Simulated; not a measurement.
# Ni2SmP2, PBE: a self-consistent calculation at fixed positions

Program: an electronic-structure code (development build), plane waves with its own PAW datasets. The cell is disordered. It was generated, and needn't be a real material.

## Input

Lengths are in Å, energies in eV and positions fractional. Keys for the starting density, mixing and convergence are left out.

```yaml
crystal:
  lattice:
    - [4.534345, 0.072077, -0.330225]
    - [0.989628, 4.585865, -0.341768]
    - [-0.664808, 0.681496, 3.924627]
  atoms:
    - { symbol: Ni, position: [0.824828, 0.642581, 0.633467] }
    - { symbol: Ni, position: [0.143632, 0.158006, 0.670924] }
    - { symbol: Sm, position: [0.230105, 0.721154, 0.224509] }
    - { symbol: P, position: [0.56799, 0.13155, 0.391636] }
    - { symbol: P, position: [0.562322, 0.351913, 0.861209] }
kpoints:
  mp_grid: { grid: [4, 4, 5], shift: [0.5, 0.0, 0.5] }
magnetization:
  spin_polarized: false
scf:
  occupations: { method: fermi_dirac }
  lower_state_search: "off"
hamiltonian:
  pseudopotentials: { kind: paw }
  xc: pbe
basis:
  ecutwfc: 420
```

## Result

- Free energy: -21432.0096 eV per cell, -4286.4019 eV per atom (its zero depends on the PAW datasets)
- Energy extrapolated to zero smearing: -21431.6281 eV per cell
- Valence electrons: 62
- k-points at the start of the run: 40
- Spin: not polarised

Electrons near each atom are the smooth valence density's integral over a sphere (radii in Å: Ni 1.38, Sm 1.40, P 1.39). The spheres may overlap, only waves up to 11 Å⁻¹ are summed, and the values aren't ionic charges.

| Atom | Electrons |
|---|---|
| Ni 1 | 17.77 |
| Ni 2 | 17.69 |
| Sm 3 | 13.90 |
| P 4 | 4.90 |
| P 5 | 4.91 |

Long-wave Fourier components of the smooth valence density, as the integral over the cell of the density times exp(-iG·r), in electrons:

| h k l | d, Å | Re | Im |
|---|---|---|---|
| 0 1 0 | 4.545 | -3.16 | 5.86 |
| 1 0 0 | 4.280 | 12.5 | -7.34 |
| 0 0 1 | 3.900 | -16.0 | 14.3 |
| 1 1 0 | 3.601 | -8.09 | -10.3 |
| 1 0 -1 | 3.333 | 0.92 | -16.0 |
| 0 1 1 | 3.151 | 11.4 | -0.14 |
| 1 1 -1 | 2.817 | -2.57 | 27.2 |
| 0 1 -1 | 2.799 | -9.58 | -0.62 |
| 1 -1 0 | 2.786 | 9.51 | -12.2 |
| 1 0 1 | 2.577 | -14.1 | 6.01 |
| 1 -1 -1 | 2.575 | -18.0 | -16.1 |
| 1 1 1 | 2.502 | 26.3 | -11.0 |
| 0 2 0 | 2.272 | -13.2 | -24.0 |
| 1 2 0 | 2.256 | -4.96 | -4.89 |

This state isn't known to be the ground state. Spin polarisation was switched off, and a magnetic state may lie much lower.
